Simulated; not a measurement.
# Sb3Ni4Sm2, PBE: a self-consistent calculation at fixed positions

Program: an electronic-structure code (development build), plane waves with its own PAW datasets. The cell is a crystal's, with a point defect. It was generated, and needn't be a real material.

## Input

Lengths are in Å, energies in eV and positions fractional. Keys for the starting density, mixing and convergence are left out.

```yaml
crystal:
  lattice:
    - [-2.329151, 2.229263, 5.066543]
    - [4.42595, -0.123981, -0.04708]
    - [2.081189, 6.483636, -5.085575]
  atoms:
    - { symbol: Sb, position: [0.03047, 0.377299, 0.300388] }
    - { symbol: Sb, position: [0.562668, 0.378938, 0.823114] }
    - { symbol: Sb, position: [0.926908, 0.644938, 0.675831] }
    - { symbol: Ni, position: [0.14255, 0.287737, 0.625777] }
    - { symbol: Ni, position: [0.594377, 0.228202, 0.117032] }
    - { symbol: Ni, position: [0.391166, 0.742886, 0.875755] }
    - { symbol: Ni, position: [0.861232, 0.717619, 0.351309] }
    - { symbol: Sm, position: [0.944941, 0.956832, 0.967522] }
    - { symbol: Sm, position: [0.473345, 0.988681, 0.501618] }
kpoints:
  mp_grid: { grid: [4, 5, 3], shift: [0.5, 0.0, 0.5] }
magnetization:
  spin_polarized: false
scf:
  occupations: { method: fermi_dirac }
  lower_state_search: "off"
hamiltonian:
  pseudopotentials: { kind: paw }
  xc: pbe
basis:
  ecutwfc: 420
```

## Result

- Free energy: -59294.3953 eV per cell, -6588.2661 eV per atom (its zero depends on the PAW datasets)
- Energy extrapolated to zero smearing: -59293.5149 eV per cell
- Valence electrons: 149
- k-points at the start of the run: 30
- Spin: not polarised

Electrons near each atom are the smooth valence density's integral over a sphere (radii in Å: Sb 1.40, Ni 1.38, Sm 1.40). The spheres may overlap, only waves up to 11 Å⁻¹ are summed, and the values aren't ionic charges.

| Atom | Electrons |
|---|---|
| Sb 1 | 13.33 |
| Sb 2 | 13.57 |
| Sb 3 | 13.40 |
| Ni 4 | 17.71 |
| Ni 5 | 17.48 |
| Ni 6 | 17.59 |
| Ni 7 | 17.62 |
| Sm 8 | 13.71 |
| Sm 9 | 13.64 |

Long-wave Fourier components of the smooth valence density, as its integral over the cell times exp(-iG·r), in electrons:

| h k l | d, Å | Re | Im |
|---|---|---|---|
| 0 0 1 | 8.007 | -1.97 | 13.5 |
| 1 0 0 | 5.310 | 5.71 | 8.64 |
| 1 0 -1 | 5.047 | -42.3 | 18.0 |
| 1 -1 -1 | 4.081 | 7.99 | -11.2 |
| 0 1 0 | 4.017 | -6.29 | -2.43 |
| 0 0 2 | 4.003 | -3.89 | 9.82 |
| 1 0 1 | 3.988 | -2.10 | -2.63 |
| 1 -1 0 | 3.969 | -4.36 | -10.8 |
| 0 1 1 | 3.771 | -0.14 | -6.43 |
| 1 0 -2 | 3.670 | -8.81 | -0.23 |
| 0 1 -1 | 3.434 | 12.7 | 3.49 |
| 1 -1 -2 | 3.375 | 4.27 | 0.45 |
| 1 -1 1 | 3.192 | -10.5 | 6.58 |
| 0 1 2 | 3.017 | -10.3 | -0.98 |

This state isn't known to be the ground state.
